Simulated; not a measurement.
# TaRbCu2, r2SCAN with spin-orbit coupling: a self-consistent calculation at fixed positions

Program: an electronic-structure code (development build), plane waves with its own PAW datasets. The cell is a known structure type with other elements put in, at an estimated volume. It was generated, and needn't be a real material.

## Input

Lengths are in Å, energies in eV and positions fractional. Keys for the starting density, mixing and convergence are left out.

```yaml
crystal:
  lattice:
    - [2.228024, 3.859046, 0.0]
    - [-2.228024, 3.859046, 0.0]
    - [0.0, -2.572698, 5.538323]
  atoms:
    - { symbol: Ta, position: [0.5, 0.5, 0.5] }
    - { symbol: Rb, position: [0.0, 0.0, 0.0] }
    - { symbol: Cu, position: [0.1888, 0.1888, 0.5664] }
    - { symbol: Cu, position: [0.8112, 0.8112, 0.4336] }
kpoints:
  mp_grid: { grid: [5, 5, 3], shift: [0.5, 0.5, 0.0] }
magnetization:
  noncollinear: true
  spin_orbit: true
scf:
  occupations: { method: fermi_dirac }
hamiltonian:
  pseudopotentials: { kind: paw_fr }
  xc: r2scan
basis:
  ecutwfc: 500
```

## Result

- Free energy: -26450.0581 eV per cell, -6612.5145 eV per atom (its zero depends on the PAW datasets)
- Energy extrapolated to zero smearing: -26450.0038 eV per cell
- Valence electrons: 60
- k-points at the start of the run: 24
- Spin: spinor wavefunctions, with every site's spin moment under 0.01 μB

Electrons near each atom are the smooth valence density's integral over a sphere (radii in Å: Ta 1.40, Rb 1.40, Cu 1.40). The spheres may overlap, only waves up to 11 Å⁻¹ are summed, and the values aren't ionic charges.

| Atom | Electrons |
|---|---|
| Ta 1 | 11.06 |
| Rb 2 | 7.56 |
| Cu 3 | 18.72 |
| Cu 4 | 18.72 |

Long-wave Fourier components of the smooth valence density, as its integral over the cell times exp(-iG·r), in electrons:

| h k l | d, Å | Re | Im |
|---|---|---|---|
| 0 0 1 | 5.538 | -35.4 | 0.00 |
| 0 1 0 | 3.759 | 9.20 | 0.00 |
| 1 0 0 | 3.759 | 9.20 | 0.00 |
| 1 1 -1 | 3.759 | 9.20 | 0.00 |
| 1 1 0 | 3.500 | -9.72 | 0.00 |
| 0 1 -1 | 3.500 | -9.72 | 0.00 |
| 1 0 -1 | 3.500 | -9.72 | 0.00 |
| 0 1 1 | 2.827 | 10.8 | 0.00 |
| 1 0 1 | 2.827 | 10.8 | 0.00 |
| 1 1 -2 | 2.827 | 10.8 | 0.00 |
| 0 0 2 | 2.769 | 28.5 | 0.00 |
| 0 1 -2 | 2.518 | 22.9 | 0.00 |
| 1 0 -2 | 2.518 | 22.9 | 0.00 |
| 1 1 1 | 2.518 | 22.9 | 0.00 |

A later search on this cell and these settings reached a state 46 meV per atom lower, so the state above isn't the ground state.
